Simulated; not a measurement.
# SiH4, PBE: a self-consistent calculation at fixed positions

Program: an electronic-structure code (development build), plane waves with its own PAW datasets. The system is an isolated atom, molecule or cluster in a periodic box.

## Input

Lengths are in Å, energies in eV and positions fractional. Keys for the starting density, mixing and convergence are left out.

```yaml
crystal:
  lattice:
    - [13.458319, 0.0, 0.0]
    - [0.0, 13.604107, 0.0]
    - [0.0, 0.0, 13.259206]
  atoms:
    - { symbol: Si, position: [0.519380116, 0.51134686, 0.531201863] }
    - { symbol: H, position: [0.526533949, 0.521740214, 0.425447448] }
    - { symbol: H, position: [0.580846948, 0.585338778, 0.574552552] }
    - { symbol: H, position: [0.419153052, 0.534642844, 0.564417767] }
    - { symbol: H, position: [0.548653396, 0.414661222, 0.566121352] }
kpoints:
  mp_grid: { grid: [1, 1, 1], shift: [0.0, 0.0, 0.0] }
magnetization:
  spin_polarized: false
scf:
  occupations: { method: gaussian, width: 0.0612 }
  lower_state_search: "off"
hamiltonian:
  pseudopotentials: { kind: paw }
  xc: pbe
basis:
  ecutwfc: 420
```

## Result

- Free energy: -699.0890 eV per cell, -139.8178 eV per atom (its zero depends on the PAW datasets)
- Energy extrapolated to zero smearing: -699.0890 eV per cell
- Valence electrons: 8
- k-points at the start of the run: 1
- Spin: not polarised

Electrons near each atom are the smooth valence density's integral over a sphere (radii in Å: Si 1.40, H 0.66). The spheres may overlap, only waves up to 11 Å⁻¹ are summed, and the values aren't ionic charges.

| Atom | Electrons |
|---|---|
| Si 1 | 4.23 |
| H 2 | 0.76 |
| H 3 | 0.76 |
| H 4 | 0.74 |
| H 5 | 0.74 |

Long-wave Fourier components of the smooth valence density, as its integral over the cell times exp(-iG·r), in electrons:

| h k l | d, Å | Re | Im |
|---|---|---|---|
| 0 1 0 | 13.604 | -7.36 | 0.63 |
| 1 0 0 | 13.458 | -7.33 | 0.91 |
| 0 0 1 | 13.259 | -7.21 | 1.52 |
| 1 1 0 | 9.568 | 6.71 | -1.30 |
| 1 -1 0 | 9.568 | 6.80 | -0.24 |
| 0 1 1 | 9.495 | 6.54 | -1.89 |
| 0 1 -1 | 9.495 | 6.74 | 0.78 |
| 1 0 1 | 9.445 | 6.46 | -2.14 |
| 1 0 -1 | 9.445 | 6.77 | 0.52 |
| 1 1 1 | 7.759 | -5.89 | 2.31 |
| 1 1 -1 | 7.759 | -6.23 | -0.01 |
| 1 -1 1 | 7.759 | -6.09 | 1.39 |
| 1 -1 -1 | 7.759 | -6.17 | -0.95 |
| 0 2 0 | 6.802 | 5.69 | -1.11 |

This state isn't known to be the ground state.
